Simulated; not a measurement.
# HoTl3, r2SCAN: a self-consistent calculation at fixed positions

Program: an electronic-structure code (development build), plane waves with its own PAW datasets. The cell is strained, with displaced atoms. It was generated, and needn't be a real material.

## Input

Lengths are in Å, energies in eV and positions fractional. Keys for the starting density, mixing and convergence are left out.

```yaml
crystal:
  lattice:
    - [4.733735, 0.061709, 0.031502]
    - [0.061709, 4.862987, 0.003852]
    - [0.031502, 0.003852, 4.652347]
  atoms:
    - { symbol: Ho, position: [0.993682, 0.002621, 0.072926] }
    - { symbol: Tl, position: [0.94455, 0.489869, 0.568004] }
    - { symbol: Tl, position: [0.528081, 0.007245, 0.535443] }
    - { symbol: Tl, position: [0.39126, 0.490914, 0.027708] }
kpoints:
  mp_grid: { grid: [4, 4, 4], shift: [0.5, 0.0, 0.5] }
magnetization:
  spin_polarized: false
scf:
  occupations: { method: cold, width: 0.0138 }
hamiltonian:
  pseudopotentials: { kind: paw }
  xc: r2scan
basis:
  ecutwfc: 500
```

## Result

- Free energy: -45704.3354 eV per cell, -11426.0838 eV per atom (its zero depends on the PAW datasets)
- Energy extrapolated to zero smearing: -45704.3349 eV per cell
- Valence electrons: 60
- k-points at the start of the run: 32
- Spin: not polarised

Electrons near each atom are the smooth valence density's integral over a sphere (radii in Å: Ho 1.40, Tl 1.40). The spheres may overlap, only waves up to 11 Å⁻¹ are summed, and the values aren't ionic charges.

| Atom | Electrons |
|---|---|
| Ho 1 | 18.90 |
| Tl 2 | 11.36 |
| Tl 3 | 11.37 |
| Tl 4 | 11.36 |

Long-wave Fourier components of the smooth valence density, as its integral over the cell times exp(-iG·r), in electrons:

| h k l | d, Å | Re | Im |
|---|---|---|---|
| 0 1 0 | 4.862 | 7.29 | -1.94 |
| 1 0 0 | 4.732 | 8.97 | -0.47 |
| 0 0 1 | 4.652 | 6.39 | -3.01 |
| 1 1 0 | 3.436 | 5.55 | 4.22 |
| 0 1 1 | 3.364 | 4.94 | -6.44 |
| 0 1 -1 | 3.359 | 4.75 | 6.71 |
| 1 -1 0 | 3.348 | 5.60 | 4.18 |
| 1 0 1 | 3.340 | 5.87 | -12.0 |
| 1 0 -1 | 3.296 | 9.75 | -3.94 |
| 1 1 1 | 2.778 | 29.0 | -4.82 |
| 1 1 -1 | 2.750 | 25.5 | 15.5 |
| 1 -1 1 | 2.729 | 29.1 | -5.27 |
| 1 -1 -1 | 2.707 | 25.9 | 15.1 |
| 0 2 0 | 2.431 | 27.2 | 0.39 |

This state isn't known to be the ground state.
